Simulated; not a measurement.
# I4O8Sr4Bi4, a composed functional: a self-consistent calculation at fixed positions

Program: an electronic-structure code (development build), plane waves with its own PAW datasets. The cell is strained, with displaced atoms. It was generated, and needn't be a real material.

## Input

Lengths are in Å, energies in eV and positions fractional. Keys for the starting density, mixing and convergence are left out.

```yaml
crystal:
  lattice:
    - [5.949954, -0.143182, -0.094956]
    - [3.139979, -6.725084, -0.097116]
    - [0.185513, -0.084153, -11.39465]
  atoms:
    - { symbol: I, position: [0.7252, 0.512954, 0.372751] }
    - { symbol: I, position: [0.754157, 0.525156, 0.878384] }
    - { symbol: I, position: [0.259197, 0.485617, 0.128951] }
    - { symbol: I, position: [0.256066, 0.505147, 0.631313] }
    - { symbol: O, position: [0.245354, 0.007646, 0.005676] }
    - { symbol: O, position: [0.214215, 0.990678, 0.488957] }
    - { symbol: O, position: [0.76226, 0.995561, 0.252896] }
    - { symbol: O, position: [0.749976, 0.011591, 0.74644] }
    - { symbol: O, position: [0.735997, 0.009007, 0.99998] }
    - { symbol: O, position: [0.744704, 0.995592, 0.494415] }
    - { symbol: O, position: [0.242144, 0.019745, 0.250577] }
    - { symbol: O, position: [0.23725, 0.010577, 0.755194] }
    - { symbol: Sr, position: [0.403547, 0.181494, 0.37734] }
    - { symbol: Sr, position: [0.416337, 0.17555, 0.876212] }
    - { symbol: Sr, position: [0.599491, 0.791745, 0.126586] }
    - { symbol: Sr, position: [0.598435, 0.812247, 0.625225] }
    - { symbol: Bi, position: [0.081582, 0.833493, 0.370387] }
    - { symbol: Bi, position: [0.076521, 0.849167, 0.876031] }
    - { symbol: Bi, position: [0.958927, 0.122718, 0.131536] }
    - { symbol: Bi, position: [0.912775, 0.157412, 0.614333] }
kpoints:
  mp_grid: { grid: [4, 3, 2], shift: [0.5, 0.5, 0.5] }
magnetization:
  spin_polarized: false
scf:
  occupations: { method: fermi_dirac, width: 0.0492 }
  lower_state_search: "off"
hamiltonian:
  pseudopotentials: { kind: paw }
  xc: { exchange: { rpbe: 0.3, pbe: 0.7 }, correlation: vwn5 }
basis:
  ecutwfc: 420
```

## Result

- Free energy: -99291.0888 eV per cell, -4964.5544 eV per atom (its zero depends on the PAW datasets)
- Energy extrapolated to zero smearing: -99291.0888 eV per cell
- Valence electrons: 216
- k-points at the start of the run: 12
- Spin: not polarised

Electrons near each atom are the smooth valence density's integral over a sphere (radii in Å: I 1.40, O 0.95, Sr 1.40, Bi 1.40). The spheres may overlap, only waves up to 11 Å⁻¹ are summed, and the values aren't ionic charges.

| Atom | Electrons |
|---|---|
| I 1 | 15.23 |
| I 2 | 15.22 |
| I 3 | 15.22 |
| I 4 | 15.21 |
| O 5 | 5.74 |
| O 6 | 5.72 |
| O 7 | 5.71 |
| O 8 | 5.69 |
| O 9 | 5.68 |
| O 10 | 5.71 |
| O 11 | 5.76 |
| O 12 | 5.67 |
| Sr 13 | 8.17 |
| Sr 14 | 8.23 |
| Sr 15 | 8.09 |
| Sr 16 | 8.10 |
| Bi 17 | 12.74 |
| Bi 18 | 12.65 |
| Bi 19 | 12.95 |
| Bi 20 | 12.69 |

Long-wave Fourier components of the smooth valence density, as its integral over the cell times exp(-iG·r), in electrons:

| h k l | d, Å | Re | Im |
|---|---|---|---|
| 0 0 1 | 11.389 | -0.21 | -2.52 |
| 0 1 0 | 6.647 | 28.2 | 3.76 |
| 0 1 1 | 5.775 | 0.39 | -0.63 |
| 0 1 -1 | 5.707 | 1.22 | 1.52 |
| 0 0 2 | 5.695 | -1.48 | 1.35 |
| 1 1 0 | 5.526 | 17.1 | 0.17 |
| 1 0 0 | 5.330 | 15.9 | -1.28 |
| 1 1 1 | 5.042 | -7.01 | -3.11 |
| 1 1 -1 | 4.904 | -3.07 | 0.31 |
| 1 0 1 | 4.870 | -1.77 | -2.61 |
| 1 0 -1 | 4.785 | 2.88 | -1.77 |
| 0 1 2 | 4.354 | -12.0 | 0.72 |
| 0 1 -2 | 4.296 | 15.0 | -0.96 |
| 1 1 2 | 4.037 | 18.2 | -4.01 |

This state isn't known to be the ground state.
